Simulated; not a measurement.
# Ir4Th2, revPBE: a self-consistent calculation at fixed positions

Program: an electronic-structure code (development build), plane waves with its own PAW datasets. The cell is a known structure type with other elements put in, at an estimated volume. It was generated, and needn't be a real material.

## Input

Lengths are in Å, energies in eV and positions fractional. Keys for the starting density, mixing and convergence are left out.

```yaml
crystal:
  lattice:
    - [0.0, 3.917001, 3.917001]
    - [3.917001, 0.0, 3.917001]
    - [3.917001, 3.917001, 0.0]
  atoms:
    - { symbol: Ir, position: [0.625, 0.625, 0.625] }
    - { symbol: Ir, position: [0.125, 0.625, 0.625] }
    - { symbol: Ir, position: [0.625, 0.625, 0.125] }
    - { symbol: Ir, position: [0.625, 0.125, 0.625] }
    - { symbol: Th, position: [0.0, 0.0, 0.0] }
    - { symbol: Th, position: [0.25, 0.25, 0.25] }
kpoints:
  mp_grid: { grid: [4, 4, 4], shift: [0.0, 0.0, 0.0] }
magnetization:
  spin_polarized: false
scf:
  occupations: { method: cold, width: 0.0236 }
  lower_state_search: "off"
hamiltonian:
  pseudopotentials: { kind: paw }
  xc: revpbe
basis:
  ecutwfc: 420
```

## Result

- Free energy: -74277.4150 eV per cell, -12379.5692 eV per atom (its zero depends on the PAW datasets)
- Energy extrapolated to zero smearing: -74277.4147 eV per cell
- Valence electrons: 92
- k-points at the start of the run: 8
- Spin: not polarised

Electrons near each atom are the smooth valence density's integral over a sphere (radii in Å: Ir 1.40, Th 1.40). The spheres may overlap, only waves up to 11 Å⁻¹ are summed, and the values aren't ionic charges.

| Atom | Electrons |
|---|---|
| Ir 1 | 15.98 |
| Ir 2 | 15.98 |
| Ir 3 | 15.98 |
| Ir 4 | 15.98 |
| Th 5 | 8.62 |
| Th 6 | 8.62 |

Long-wave Fourier components of the smooth valence density, as its integral over the cell times exp(-iG·r), in electrons:

| h k l | d, Å | Re | Im |
|---|---|---|---|
| 0 1 0 | 4.523 | -11.8 | 11.8 |
| 1 0 0 | 4.523 | -11.8 | 11.8 |
| 1 1 1 | 4.523 | -11.8 | -11.8 |
| 0 0 1 | 4.523 | -11.8 | 11.8 |
| 1 1 2 | 2.770 | 6.20 | 0.00 |
| 1 -1 0 | 2.770 | 6.20 | 0.00 |
| 0 1 -1 | 2.770 | 6.20 | 0.00 |
| 1 0 -1 | 2.770 | 6.20 | 0.00 |
| 1 2 1 | 2.770 | 6.20 | 0.00 |
| 2 1 1 | 2.770 | 6.20 | 0.00 |
| 1 2 2 | 2.362 | 12.6 | -12.6 |
| 1 -1 1 | 2.362 | 12.6 | -12.6 |
| 1 -1 -1 | 2.362 | 12.6 | 12.6 |
| 2 1 2 | 2.362 | 12.6 | -12.6 |

This state isn't known to be the ground state.
